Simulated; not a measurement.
# La, a composed functional: a self-consistent calculation at fixed positions

Program: an electronic-structure code (development build), plane waves with its own PAW datasets. The cell matches entry 1523533 of the Crystallography Open Database, at 0.978 times its volume per atom.

## Input

Lengths are in Å, energies in eV and positions fractional. Keys for the starting density, mixing and convergence are left out.

```yaml
crystal:
  lattice:
    - [0.0, 2.62620242, 2.62620242]
    - [2.62620242, 0.0, 2.62620242]
    - [2.62620242, 2.62620242, 0.0]
  atoms:
    - { symbol: La, position: [0.0, 0.0, 0.0] }
kpoints:
  mp_grid: { grid: [6, 6, 6], shift: [0.0, 0.0, 0.0] }
magnetization:
  spin_polarized: false
scf:
  occupations: { method: fermi_dirac }
  lower_state_search: "off"
hamiltonian:
  pseudopotentials: { kind: paw }
  xc: { exchange: b88, correlation: lda }
basis:
  ecutwfc: 420
```

## Result

- Free energy: -6339.3519 eV per cell, -6339.3519 eV per atom (its zero depends on the PAW datasets)
- Energy extrapolated to zero smearing: -6339.3224 eV per cell
- Valence electrons: 11
- k-points at the start of the run: 16
- Spin: not polarised

Electrons near each atom are the smooth valence density's integral over a sphere (radii in Å: La 1.40). The spheres may overlap, only waves up to 11 Å⁻¹ are summed, and the values aren't ionic charges.

| Atom | Electrons |
|---|---|
| La 1 | 8.34 |

Long-wave Fourier components of the smooth valence density, as its integral over the cell times exp(-iG·r), in electrons:

| h k l | d, Å | Re | Im |
|---|---|---|---|
| 0 0 1 | 3.033 | 4.06 | 0.00 |
| 0 1 0 | 3.033 | 4.06 | 0.00 |
| 1 0 0 | 3.033 | 4.06 | 0.00 |
| 1 1 1 | 3.033 | 4.06 | 0.00 |
| 0 1 1 | 2.626 | 3.09 | 0.00 |
| 1 0 1 | 2.626 | 3.09 | 0.00 |
| 1 1 0 | 2.626 | 3.09 | 0.00 |
| 0 1 -1 | 1.857 | 1.05 | 0.00 |
| 1 0 -1 | 1.857 | 1.05 | 0.00 |
| 1 1 2 | 1.857 | 1.05 | 0.00 |
| 1 -1 0 | 1.857 | 1.05 | 0.00 |
| 1 2 1 | 1.857 | 1.05 | 0.00 |
| 2 1 1 | 1.857 | 1.05 | 0.00 |
| 1 1 -1 | 1.584 | 0.27 | 0.00 |

This state isn't known to be the ground state.
